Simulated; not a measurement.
# Mn3Rh3As3, r2SCAN: a self-consistent calculation at fixed positions

Program: an electronic-structure code (development build), plane waves with its own PAW datasets. The cell matches entry 1008986 of the Crystallography Open Database, at 0.975 times its volume per atom.

## Input

Lengths are in Å, energies in eV and positions fractional. Keys for the starting density, mixing and convergence are left out.

```yaml
crystal:
  lattice:
    - [6.427716, 0.0, 0.0]
    - [-3.213858, 5.566569, 0.0]
    - [0.0, 0.0, 3.682897]
  atoms:
    - { symbol: Mn, position: [0.58, 0.0, 0.5] }
    - { symbol: Mn, position: [0.42, 0.42, 0.5] }
    - { symbol: Mn, position: [0.0, 0.58, 0.5] }
    - { symbol: Rh, position: [0.255, 0.0, 0.0] }
    - { symbol: Rh, position: [0.745, 0.745, 0.0] }
    - { symbol: Rh, position: [0.0, 0.255, 0.0] }
    - { symbol: As, position: [0.0, 0.0, 0.5] }
    - { symbol: As, position: [0.3333, 0.6667, 0.0] }
    - { symbol: As, position: [0.6667, 0.3333, 0.0] }
kpoints:
  mp_grid: { grid: [3, 3, 5], shift: [0.0, 0.0, 0.0] }
magnetization:
  spin_polarized: false
scf:
  occupations: { method: cold, width: 0.0923 }
  lower_state_search: "off"
hamiltonian:
  pseudopotentials: { kind: paw }
  xc: r2scan
basis:
  ecutwfc: 500
```

## Result

- Free energy: -45549.4416 eV per cell, -5061.0491 eV per atom (its zero depends on the PAW datasets)
- Energy extrapolated to zero smearing: -45549.4368 eV per cell
- Valence electrons: 141
- k-points at the start of the run: 12
- Spin: not polarised

Electrons near each atom are the smooth valence density's integral over a sphere (radii in Å: Mn 1.40, Rh 1.40, As 1.40). The spheres may overlap, only waves up to 11 Å⁻¹ are summed, and the values aren't ionic charges.

| Atom | Electrons |
|---|---|
| Mn 1 | 14.32 |
| Mn 2 | 14.32 |
| Mn 3 | 14.32 |
| Rh 4 | 16.55 |
| Rh 5 | 16.55 |
| Rh 6 | 16.55 |
| As 7 | 14.67 |
| As 8 | 14.51 |
| As 9 | 14.51 |

Long-wave Fourier components of the smooth valence density, as its integral over the cell times exp(-iG·r), in electrons:

| h k l | d, Å | Re | Im |
|---|---|---|---|
| 1 0 0 | 5.567 | 3.78 | 0.00 |
| 0 1 0 | 5.567 | 3.78 | 0.00 |
| 1 -1 0 | 5.567 | 3.76 | 0.00 |
| 0 0 1 | 3.683 | 13.7 | 0.00 |
| 1 1 0 | 3.214 | 6.12 | -3.82 |
| 2 -1 0 | 3.214 | 6.12 | 3.82 |
| 1 -2 0 | 3.214 | 6.12 | -3.82 |
| 0 1 1 | 3.071 | -2.20 | 0.00 |
| 0 1 -1 | 3.071 | -2.20 | 0.00 |
| 1 0 1 | 3.071 | -2.20 | 0.00 |
| 1 0 -1 | 3.071 | -2.20 | 0.00 |
| 1 -1 1 | 3.071 | -2.21 | 0.00 |
| 1 -1 -1 | 3.071 | -2.21 | 0.00 |
| 2 0 0 | 2.783 | 10.5 | 0.00 |

This state isn't known to be the ground state.
